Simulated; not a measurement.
# H4Se2, r2SCAN with spin-orbit coupling: a self-consistent calculation at fixed positions

Program: an electronic-structure code (development build), plane waves with its own PAW datasets. The cell is a known structure type with other elements put in, at an estimated volume. It was generated, and needn't be a real material.

## Input

Lengths are in Å, energies in eV and positions fractional. Keys for the starting density, mixing and convergence are left out.

```yaml
crystal:
  lattice:
    - [4.931824, 0.0, 0.0]
    - [0.0, 4.931824, 0.0]
    - [0.0, 0.0, 3.298037]
  atoms:
    - { symbol: H, position: [0.306, 0.306, 0.0] }
    - { symbol: H, position: [0.194, 0.806, 0.5] }
    - { symbol: H, position: [0.694, 0.694, 0.0] }
    - { symbol: H, position: [0.806, 0.194, 0.5] }
    - { symbol: Se, position: [0.0, 0.0, 0.0] }
    - { symbol: Se, position: [0.5, 0.5, 0.5] }
kpoints:
  mp_grid: { grid: [4, 4, 6], shift: [0.0, 0.0, 0.5] }
magnetization:
  noncollinear: true
  spin_orbit: true
scf:
  occupations: { method: fermi_dirac, width: 0.0227 }
hamiltonian:
  pseudopotentials: { kind: paw_fr }
  xc: r2scan
basis:
  ecutwfc: 500
```

## Result

- Free energy: -11009.1431 eV per cell, -1834.8572 eV per atom (its zero depends on the PAW datasets)
- Energy extrapolated to zero smearing: -11009.1409 eV per cell
- Valence electrons: 36
- k-points at the start of the run: 18
- Spin: spinor wavefunctions, with every site's spin moment under 0.01 μB

Electrons near each atom are the smooth valence density's integral over a sphere (radii in Å: H 0.66, Se 1.40). The spheres may overlap, only waves up to 11 Å⁻¹ are summed, and the values aren't ionic charges.

| Atom | Electrons |
|---|---|
| H 1 | 0.48 |
| H 2 | 0.48 |
| H 3 | 0.48 |
| H 4 | 0.48 |
| Se 5 | 14.79 |
| Se 6 | 14.79 |

Long-wave Fourier components of the smooth valence density, as its integral over the cell times exp(-iG·r), in electrons:

| h k l | d, Å | Re | Im |
|---|---|---|---|
| 1 1 0 | 3.487 | 23.9 | 0.00 |
| 1 -1 0 | 3.487 | 23.9 | 0.00 |
| 0 1 1 | 2.741 | 19.7 | 0.00 |
| 0 1 -1 | 2.741 | 19.7 | 0.00 |
| 1 0 1 | 2.741 | 19.7 | 0.00 |
| 1 0 -1 | 2.741 | 19.7 | 0.00 |
| 0 2 0 | 2.466 | 17.3 | 0.00 |
| 2 0 0 | 2.466 | 17.3 | 0.00 |
| 1 1 1 | 2.396 | -1.59 | 0.00 |
| 1 1 -1 | 2.396 | -1.59 | 0.00 |
| 1 -1 1 | 2.396 | 1.59 | 0.00 |
| 1 -1 -1 | 2.396 | 1.59 | 0.00 |
| 1 2 0 | 2.206 | 1.01 | 0.00 |
| 1 -2 0 | 2.206 | -1.01 | 0.00 |

This state isn't known to be the ground state.
